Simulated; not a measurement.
# Ni4Dy4Si4, PBE: a self-consistent calculation at fixed positions

Program: an electronic-structure code (development build), plane waves with its own PAW datasets. The cell is a known structure type with other elements put in, then strained and with its atoms displaced. It was generated, and needn't be a real material.

## Input

Lengths are in Å, energies in eV and positions fractional. Keys for the starting density, mixing and convergence are left out.

```yaml
crystal:
  lattice:
    - [6.774972, 0.015083, -0.0136]
    - [0.009438, 4.225123, -0.0108]
    - [-0.014629, -0.018566, 7.242551]
  atoms:
    - { symbol: Ni, position: [0.192191, 0.24166, 0.113563] }
    - { symbol: Ni, position: [0.289611, 0.792276, 0.590695] }
    - { symbol: Ni, position: [0.689387, 0.264182, 0.406953] }
    - { symbol: Ni, position: [0.775002, 0.770569, 0.92806] }
    - { symbol: Dy, position: [0.997253, 0.223971, 0.690565] }
    - { symbol: Dy, position: [0.46769, 0.728503, 0.191574] }
    - { symbol: Dy, position: [0.515768, 0.272113, 0.811887] }
    - { symbol: Dy, position: [0.012932, 0.716464, 0.327217] }
    - { symbol: Si, position: [0.296126, 0.215405, 0.428563] }
    - { symbol: Si, position: [0.187154, 0.778602, 0.939798] }
    - { symbol: Si, position: [0.812206, 0.230749, 0.084165] }
    - { symbol: Si, position: [0.698806, 0.737999, 0.558211] }
kpoints:
  mp_grid: { grid: [3, 4, 3], shift: [0.0, 0.0, 0.0] }
magnetization:
  spin_polarized: false
scf:
  occupations: { method: fermi_dirac }
  lower_state_search: "off"
hamiltonian:
  pseudopotentials: { kind: paw }
  xc: pbe
basis:
  ecutwfc: 420
```

## Result

- Free energy: -68316.5404 eV per cell, -5693.0450 eV per atom (its zero depends on the PAW datasets)
- Energy extrapolated to zero smearing: -68315.0627 eV per cell
- Valence electrons: 168
- k-points at the start of the run: 19
- Spin: not polarised

Electrons near each atom are the smooth valence density's integral over a sphere (radii in Å: Ni 1.38, Dy 1.40, Si 1.40). The spheres may overlap, only waves up to 11 Å⁻¹ are summed, and the values aren't ionic charges.

| Atom | Electrons |
|---|---|
| Ni 1 | 17.83 |
| Ni 2 | 17.83 |
| Ni 3 | 17.76 |
| Ni 4 | 17.72 |
| Dy 5 | 18.01 |
| Dy 6 | 18.06 |
| Dy 7 | 17.98 |
| Dy 8 | 18.07 |
| Si 9 | 3.67 |
| Si 10 | 3.42 |
| Si 11 | 3.48 |
| Si 12 | 3.44 |

Long-wave Fourier components of the smooth valence density, as its integral over the cell times exp(-iG·r), in electrons:

| h k l | d, Å | Re | Im |
|---|---|---|---|
| 0 0 1 | 7.242 | -2.19 | -3.95 |
| 1 0 0 | 6.775 | -0.88 | -2.81 |
| 1 0 -1 | 4.957 | -1.50 | 4.23 |
| 1 0 1 | 4.938 | -13.6 | 2.46 |
| 0 1 0 | 4.225 | 1.57 | -0.65 |
| 0 1 -1 | 3.658 | -17.8 | -7.14 |
| 0 1 1 | 3.641 | 16.7 | 8.45 |
| 0 0 2 | 3.621 | -11.7 | -0.41 |
| 1 1 0 | 3.592 | 8.16 | -4.96 |
| 1 -1 0 | 3.578 | -1.30 | -2.94 |
| 2 0 0 | 3.387 | 1.11 | -7.31 |
| 1 1 -1 | 3.226 | -36.8 | -3.09 |
| 1 -1 1 | 3.211 | 42.7 | 12.9 |
| 1 1 1 | 3.210 | -35.5 | 5.34 |

This state isn't known to be the ground state.
